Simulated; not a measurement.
# Cd2V4O8, r2SCAN: a self-consistent calculation at fixed positions

Program: an electronic-structure code (development build), plane waves with its own PAW datasets. The cell is disordered. It was generated, and needn't be a real material.

## Input

Lengths are in Å, energies in eV and positions fractional. Keys for the starting density, mixing and convergence are left out.

```yaml
crystal:
  lattice:
    - [5.626425, -0.132386, 0.361678]
    - [0.715718, 5.253387, 0.252762]
    - [1.242161, -0.868246, 6.027929]
  atoms:
    - { symbol: Cd, position: [0.911865, 0.232996, 0.691156] }
    - { symbol: Cd, position: [0.685827, 0.655153, 0.99721] }
    - { symbol: V, position: [0.105799, 0.862203, 0.049691] }
    - { symbol: V, position: [0.650223, 0.720425, 0.463286] }
    - { symbol: V, position: [0.38587, 0.404757, 0.781916] }
    - { symbol: V, position: [0.085158, 0.373991, 0.230305] }
    - { symbol: O, position: [0.138042, 0.547297, 0.560231] }
    - { symbol: O, position: [0.331401, 0.686295, 0.280398] }
    - { symbol: O, position: [0.414147, 0.108134, 0.486283] }
    - { symbol: O, position: [0.780222, 0.120503, 0.386271] }
    - { symbol: O, position: [0.911811, 0.805727, 0.684254] }
    - { symbol: O, position: [0.480745, 0.022658, 0.927635] }
    - { symbol: O, position: [0.432105, 0.400152, 0.374454] }
    - { symbol: O, position: [0.228199, 0.842155, 0.638927] }
kpoints:
  mp_grid: { grid: [4, 4, 3], shift: [0.0, 0.0, 0.0] }
magnetization:
  spin_polarized: false
scf:
  occupations: { method: fermi_dirac }
  lower_state_search: "off"
hamiltonian:
  pseudopotentials: { kind: paw }
  xc: r2scan
basis:
  ecutwfc: 500
```

## Result

- Free energy: -32727.2727 eV per cell, -2337.6623 eV per atom (its zero depends on the PAW datasets)
- Energy extrapolated to zero smearing: -32727.0495 eV per cell
- Valence electrons: 140
- k-points at the start of the run: 26
- Spin: not polarised

Electrons near each atom are the smooth valence density's integral over a sphere (radii in Å: Cd 1.40, V 1.40, O 0.95). The spheres may overlap, only waves up to 11 Å⁻¹ are summed, and the values aren't ionic charges.

| Atom | Electrons |
|---|---|
| Cd 1 | 18.77 |
| Cd 2 | 18.87 |
| V 3 | 11.66 |
| V 4 | 11.71 |
| V 5 | 11.77 |
| V 6 | 11.75 |
| O 7 | 5.53 |
| O 8 | 5.54 |
| O 9 | 5.45 |
| O 10 | 5.48 |
| O 11 | 5.55 |
| O 12 | 5.48 |
| O 13 | 5.47 |
| O 14 | 5.45 |

Long-wave Fourier components of the smooth valence density, as its integral over the cell times exp(-iG·r), in electrons:

| h k l | d, Å | Re | Im |
|---|---|---|---|
| 0 0 1 | 5.964 | -5.68 | 10.9 |
| 1 0 0 | 5.387 | 3.44 | 2.76 |
| 0 1 0 | 5.247 | -12.6 | 7.32 |
| 1 0 1 | 4.689 | -7.62 | 6.70 |
| 0 1 -1 | 4.150 | -10.9 | 10.0 |
| 1 1 0 | 4.045 | -0.07 | -9.02 |
| 0 1 1 | 3.758 | 7.99 | 19.1 |
| 1 1 1 | 3.569 | -4.01 | 0.64 |
| 1 0 -1 | 3.543 | 4.86 | -2.08 |
| 1 -1 0 | 3.525 | 12.2 | 12.7 |
| 1 -1 1 | 3.428 | 14.9 | -15.4 |
| 1 1 -1 | 3.163 | -2.57 | -16.6 |
| 0 0 2 | 2.982 | 4.78 | -4.42 |
| 1 0 2 | 2.978 | -24.1 | -14.8 |

This state isn't known to be the ground state.
